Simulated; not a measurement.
# Bi2CO5, PBE: a self-consistent calculation at fixed positions

Program: an electronic-structure code (development build), plane waves with its own PAW datasets. The cell matches entry 9004677 of the Crystallography Open Database, at 1.030 times its volume per atom.

## Input

Lengths are in Å, energies in eV and positions fractional. Keys for the starting density, mixing and convergence are left out.

```yaml
crystal:
  lattice:
    - [0.0, 3.900333, 0.0]
    - [3.903363, 0.0, 0.0]
    - [1.951682, 1.950167, -6.905368]
  atoms:
    - { symbol: Bi, position: [0.0, 0.0, 0.0], spin: 0.125 }
    - { symbol: Bi, position: [0.68433, 0.68433, 0.63134], spin: 0.125 }
    - { symbol: C, position: [0.338, 0.338, 0.324], spin: 0.125 }
    - { symbol: O, position: [0.604, 0.104, 0.792], spin: 0.125 }
    - { symbol: O, position: [0.102, 0.602, 0.796], spin: 0.125 }
    - { symbol: O, position: [0.591, 0.305, 0.39], spin: 0.125 }
    - { symbol: O, position: [0.019, 0.305, 0.39], spin: 0.125 }
    - { symbol: O, position: [0.443, 0.443, 0.114], spin: 0.125 }
kpoints:
  mp_grid: { grid: [5, 5, 3], shift: [0.5, 0.5, 0.0] }
magnetization:
  spin_polarized: true
scf:
  occupations: { method: fermi_dirac, width: 0.0321 }
hamiltonian:
  pseudopotentials: { kind: paw }
  xc: pbe
basis:
  ecutwfc: 420
total_charge: 1.0
```

## Result

- Free energy: -27884.4056 eV per cell, -3485.5507 eV per atom (its zero depends on the PAW datasets)
- Energy extrapolated to zero smearing: -27884.3993 eV per cell
- Valence electrons: 63
- k-points at the start of the run: 38
- Spin: collinear
- Total spin moment of the cell: about 0.1 μB

Electrons near each atom are the smooth valence density's integral over a sphere (radii in Å: Bi 1.40, C 1.06, O 0.95). The spheres may overlap, only waves up to 11 Å⁻¹ are summed, and the values aren't ionic charges. The spin moments are the program's own, from other spheres that don't overlap.

| Atom | Electrons | Spin moment, μB |
|---|---|---|
| Bi 1 | 12.39 | 0.00 |
| Bi 2 | 12.64 | 0.00 |
| C 3 | 6.15 | 0.00 |
| O 4 | 5.61 | 0.02 |
| O 5 | 5.60 | 0.03 |
| O 6 | 6.03 | 0.00 |
| O 7 | 6.03 | 0.00 |
| O 8 | 5.66 | 0.05 |

Long-wave Fourier components of the smooth valence density, as its integral over the cell times exp(-iG·r), in electrons:

| h k l | d, Å | Re | Im |
|---|---|---|---|
| 0 0 1 | 6.905 | 1.31 | 6.48 |
| 0 1 0 | 3.756 | -3.68 | -4.50 |
| 0 1 1 | 3.756 | -3.69 | 4.50 |
| 1 0 0 | 3.753 | 0.45 | 7.01 |
| 1 0 1 | 3.753 | 0.45 | -7.01 |
| 0 0 2 | 3.453 | 1.17 | 2.48 |
| 0 1 2 | 2.977 | 22.3 | 2.10 |
| 0 1 -1 | 2.977 | 22.3 | -2.10 |
| 1 0 2 | 2.976 | 13.5 | 7.72 |
| 1 0 -1 | 2.976 | 13.5 | -7.72 |
| 1 1 1 | 2.759 | 10.1 | 0.00 |
| 1 -1 0 | 2.759 | 10.1 | 0.00 |
| 1 1 0 | 2.562 | 3.39 | 5.95 |
| 1 1 2 | 2.562 | 3.39 | -5.95 |

This state isn't known to be the ground state.
